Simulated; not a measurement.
# Pd4As4S4, a composed functional: a self-consistent calculation at fixed positions

Program: an electronic-structure code (development build), plane waves with its own PAW datasets. The cell is a slab in vacuum. It was generated, and needn't be a real material.

## Input

Lengths are in Å, energies in eV and positions fractional. Keys for the starting density, mixing and convergence are left out.

```yaml
crystal:
  lattice:
    - [5.951179, 0.0, 0.0]
    - [0.0228, -5.921431, 0.0]
    - [0.0, 0.0, 21.34043036]
  atoms:
    - { symbol: Pd, position: [0.9942, 0.99722, 0.56766348] }
    - { symbol: Pd, position: [0.492487, 0.997111, 0.42888791] }
    - { symbol: Pd, position: [0.001254, 0.505872, 0.43203014] }
    - { symbol: Pd, position: [0.484974, 0.493056, 0.56830842] }
    - { symbol: As, position: [0.613465, 0.614534, 0.46066148] }
    - { symbol: As, position: [0.101044, 0.384365, 0.53685396] }
    - { symbol: As, position: [0.385201, 0.884169, 0.60169501] }
    - { symbol: As, position: [0.879723, 0.116013, 0.398305] }
    - { symbol: S, position: [0.393388, 0.386708, 0.40286045] }
    - { symbol: S, position: [0.8783, 0.608942, 0.60064581] }
    - { symbol: S, position: [0.61001, 0.103844, 0.54095019] }
    - { symbol: S, position: [0.106432, 0.885294, 0.45917183] }
kpoints:
  mp_grid: { grid: [3, 3, 1], shift: [0.0, 0.0, 0.0] }
magnetization:
  spin_polarized: false
scf:
  occupations: { method: fermi_dirac }
  lower_state_search: "off"
hamiltonian:
  pseudopotentials: { kind: paw }
  xc: { exchange: { slater: 0.13, b88: 0.87 }, correlation: pbesol }
efield:
  axis: 3
  dipole_correction: true
basis:
  ecutwfc: 420
```

## Result

- Free energy: -50925.8409 eV per cell, -4243.8201 eV per atom (its zero depends on the PAW datasets)
- Energy extrapolated to zero smearing: -50925.7379 eV per cell
- Valence electrons: 156
- k-points at the start of the run: 5
- Spin: not polarised

Electrons near each atom are the smooth valence density's integral over a sphere (radii in Å: Pd 1.40, As 1.40, S 1.32). The spheres may overlap, only waves up to 11 Å⁻¹ are summed, and the values aren't ionic charges.

| Atom | Electrons |
|---|---|
| Pd 1 | 17.37 |
| Pd 2 | 17.36 |
| Pd 3 | 17.44 |
| Pd 4 | 17.37 |
| As 5 | 14.16 |
| As 6 | 14.16 |
| As 7 | 14.00 |
| As 8 | 13.97 |
| S 9 | 5.34 |
| S 10 | 5.26 |
| S 11 | 5.37 |
| S 12 | 5.39 |

Long-wave Fourier components of the smooth valence density, as the integral over the cell of the density times exp(-iG·r), in electrons:

| h k l | d, Å | Re | Im |
|---|---|---|---|
| 0 0 1 | 21.340 | -138 | -0.43 |
| 0 0 2 | 10.670 | 92.2 | 0.74 |
| 0 0 3 | 7.114 | -33.6 | -0.81 |
| 1 0 0 | 5.951 | 0.17 | -0.22 |
| 0 1 0 | 5.921 | -0.01 | 0.53 |
| 1 0 1 | 5.732 | 8.86 | -3.83 |
| 1 0 -1 | 5.732 | -9.67 | 4.39 |
| 0 1 1 | 5.706 | -5.52 | -0.67 |
| 0 1 -1 | 5.706 | 10.1 | -0.19 |
| 0 0 4 | 5.335 | -18.8 | 0.55 |
| 1 0 2 | 5.197 | -14.4 | 5.09 |
| 1 0 -2 | 5.197 | 16.5 | -5.89 |
| 0 1 2 | 5.178 | 2.28 | 0.37 |
| 0 1 -2 | 5.178 | -18.3 | -0.04 |

This state isn't known to be the ground state.
